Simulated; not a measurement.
# Pt5GeRu, r2SCAN: a self-consistent calculation at fixed positions

Program: an electronic-structure code (development build), plane waves with its own PAW datasets. The cell is a known structure type with other elements put in, at an estimated volume. It was generated, and needn't be a real material.

## Input

Lengths are in Å, energies in eV and positions fractional. Keys for the starting density, mixing and convergence are left out.

```yaml
crystal:
  lattice:
    - [3.856475, 0.0, 0.0]
    - [0.0, 3.856475, 0.0]
    - [0.0, 0.0, 6.957803]
  atoms:
    - { symbol: Pt, position: [0.0, 0.5, 0.27938] }
    - { symbol: Pt, position: [0.5, 0.0, 0.27938] }
    - { symbol: Pt, position: [0.0, 0.5, 0.72062] }
    - { symbol: Pt, position: [0.5, 0.0, 0.72062] }
    - { symbol: Pt, position: [0.0, 0.0, 0.0] }
    - { symbol: Ge, position: [0.0, 0.0, 0.5] }
    - { symbol: Ru, position: [0.5, 0.5, 0.0] }
kpoints:
  mp_grid: { grid: [5, 5, 3], shift: [0.0, 0.0, 0.5] }
magnetization:
  spin_polarized: false
scf:
  occupations: { method: fermi_dirac }
  lower_state_search: "off"
hamiltonian:
  pseudopotentials: { kind: paw }
  xc: r2scan
basis:
  ecutwfc: 500
```

## Result

- Free energy: -72878.0325 eV per cell, -10411.1475 eV per atom (its zero depends on the PAW datasets)
- Energy extrapolated to zero smearing: -72877.8933 eV per cell
- Valence electrons: 120
- k-points at the start of the run: 12
- Spin: not polarised

Electrons near each atom are the smooth valence density's integral over a sphere (radii in Å: Pt 1.40, Ge 1.40, Ru 1.40). The spheres may overlap, only waves up to 11 Å⁻¹ are summed, and the values aren't ionic charges.

| Atom | Electrons |
|---|---|
| Pt 1 | 17.28 |
| Pt 2 | 17.28 |
| Pt 3 | 17.28 |
| Pt 4 | 17.28 |
| Pt 5 | 17.23 |
| Ge 6 | 13.88 |
| Ru 7 | 15.22 |

Long-wave Fourier components of the smooth valence density, as its integral over the cell times exp(-iG·r), in electrons:

| h k l | d, Å | Re | Im |
|---|---|---|---|
| 0 0 1 | 6.958 | 5.89 | 0.00 |
| 0 1 0 | 3.857 | 12.3 | 0.00 |
| 1 0 0 | 3.857 | 12.3 | 0.00 |
| 0 0 2 | 3.479 | -12.1 | 0.00 |
| 0 1 1 | 3.373 | -8.85 | 0.00 |
| 0 1 -1 | 3.373 | -8.85 | 0.00 |
| 1 0 1 | 3.373 | -8.85 | 0.00 |
| 1 0 -1 | 3.373 | -8.85 | 0.00 |
| 1 1 0 | 2.727 | -11.7 | 0.00 |
| 1 -1 0 | 2.727 | -11.7 | 0.00 |
| 0 1 2 | 2.583 | 9.85 | 0.00 |
| 0 1 -2 | 2.583 | 9.85 | 0.00 |
| 1 0 2 | 2.583 | 9.85 | 0.00 |
| 1 0 -2 | 2.583 | 9.85 | 0.00 |

This state isn't known to be the ground state.
